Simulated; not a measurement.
# Ti2S8Ag4, PBE: a self-consistent calculation at fixed positions

Program: an electronic-structure code (development build), plane waves with its own PAW datasets. The cell is a slab in vacuum. It was generated, and needn't be a real material.

## Input

Lengths are in Å, energies in eV and positions fractional. Keys for the starting density, mixing and convergence are left out.

```yaml
crystal:
  lattice:
    - [7.457031, 0.0, 0.0]
    - [3.709239, 6.489063, 0.0]
    - [0.0, 0.0, 21.9424456]
  atoms:
    - { symbol: Ti, position: [0.067453, 0.085461, 0.42426473], spin: 1.0 }
    - { symbol: Ti, position: [0.393595, 0.425577, 0.50053255], spin: 1.0 }
    - { symbol: S, position: [0.560758, 0.580275, 0.53712366], spin: 0.0 }
    - { symbol: S, position: [0.055064, 0.089167, 0.53650947], spin: 0.0 }
    - { symbol: S, position: [0.562828, 0.083447, 0.53744701], spin: 0.0 }
    - { symbol: S, position: [0.417445, 0.912818, 0.38922536], spin: 0.0 }
    - { symbol: S, position: [0.407759, 0.418704, 0.38745487], spin: 0.0 }
    - { symbol: S, position: [0.912558, 0.918812, 0.39020118], spin: 0.0 }
    - { symbol: S, position: [0.062765, 0.586149, 0.535239], spin: 0.0 }
    - { symbol: S, position: [0.906984, 0.419021, 0.38737706], spin: 0.0 }
    - { symbol: Ag, position: [0.73584, 0.747179, 0.46272264], spin: 0.0 }
    - { symbol: Ag, position: [0.890074, 0.412409, 0.61262294], spin: 0.0 }
    - { symbol: Ag, position: [0.375838, 0.922603, 0.61172749], spin: 0.0 }
    - { symbol: Ag, position: [0.880381, 0.915362, 0.61030459], spin: 0.0 }
kpoints:
  mp_grid: { grid: [3, 3, 1], shift: [0.5, 0.0, 0.0] }
magnetization:
  spin_polarized: true
scf:
  occupations: { method: cold, width: 0.1704 }
hamiltonian:
  pseudopotentials: { kind: paw }
  xc: pbe
efield:
  axis: 3
  dipole_correction: true
basis:
  ecutwfc: 420
```

## Result

- Free energy: -42577.2572 eV per cell, -3041.2327 eV per atom (its zero depends on the PAW datasets)
- Energy extrapolated to zero smearing: -42577.2690 eV per cell
- Valence electrons: 148
- k-points at the start of the run: 5
- Spin: collinear
- Total spin moment of the cell: about 2.8 μB

Electrons near each atom are the smooth valence density's integral over a sphere (radii in Å: Ti 1.40, S 1.32, Ag 1.40). The spheres may overlap, only waves up to 11 Å⁻¹ are summed, and the values aren't ionic charges. The spin moments are the program's own, from other spheres that don't overlap.

| Atom | Electrons | Spin moment, μB |
|---|---|---|
| Ti 1 | 11.03 | -0.07 |
| Ti 2 | 11.03 | -0.01 |
| S 3 | 5.30 | 0.03 |
| S 4 | 5.17 | 0.08 |
| S 5 | 5.24 | 0.05 |
| S 6 | 5.06 | 0.40 |
| S 7 | 4.92 | 0.60 |
| S 8 | 5.17 | 0.26 |
| S 9 | 5.28 | 0.04 |
| S 10 | 5.10 | 0.33 |
| Ag 11 | 17.87 | 0.08 |
| Ag 12 | 17.82 | 0.01 |
| Ag 13 | 17.82 | 0.01 |
| Ag 14 | 17.85 | 0.01 |

Long-wave Fourier components of the smooth valence density, as its integral over the cell times exp(-iG·r), in electrons:

| h k l | d, Å | Re | Im |
|---|---|---|---|
| 0 0 1 | 21.942 | -125 | 16.7 |
| 0 0 2 | 10.971 | 67.8 | -24.5 |
| 0 0 3 | 7.314 | -4.74 | 19.2 |
| 0 1 0 | 6.489 | 14.5 | 14.8 |
| 1 0 0 | 6.474 | 13.3 | 17.2 |
| 1 1 0 | 6.457 | -12.2 | -16.8 |
| 0 1 1 | 6.223 | -13.2 | -7.35 |
| 0 1 -1 | 6.223 | -6.87 | -18.9 |
| 1 0 1 | 6.209 | -13.8 | -10.0 |
| 1 0 -1 | 6.209 | -4.45 | -19.3 |
| 1 1 1 | 6.195 | 17.0 | 9.30 |
| 1 1 -1 | 6.195 | 4.79 | 14.3 |
| 0 1 2 | 5.585 | 2.54 | 1.07 |
| 0 1 -2 | 5.585 | -4.89 | 16.6 |

This state isn't known to be the ground state.
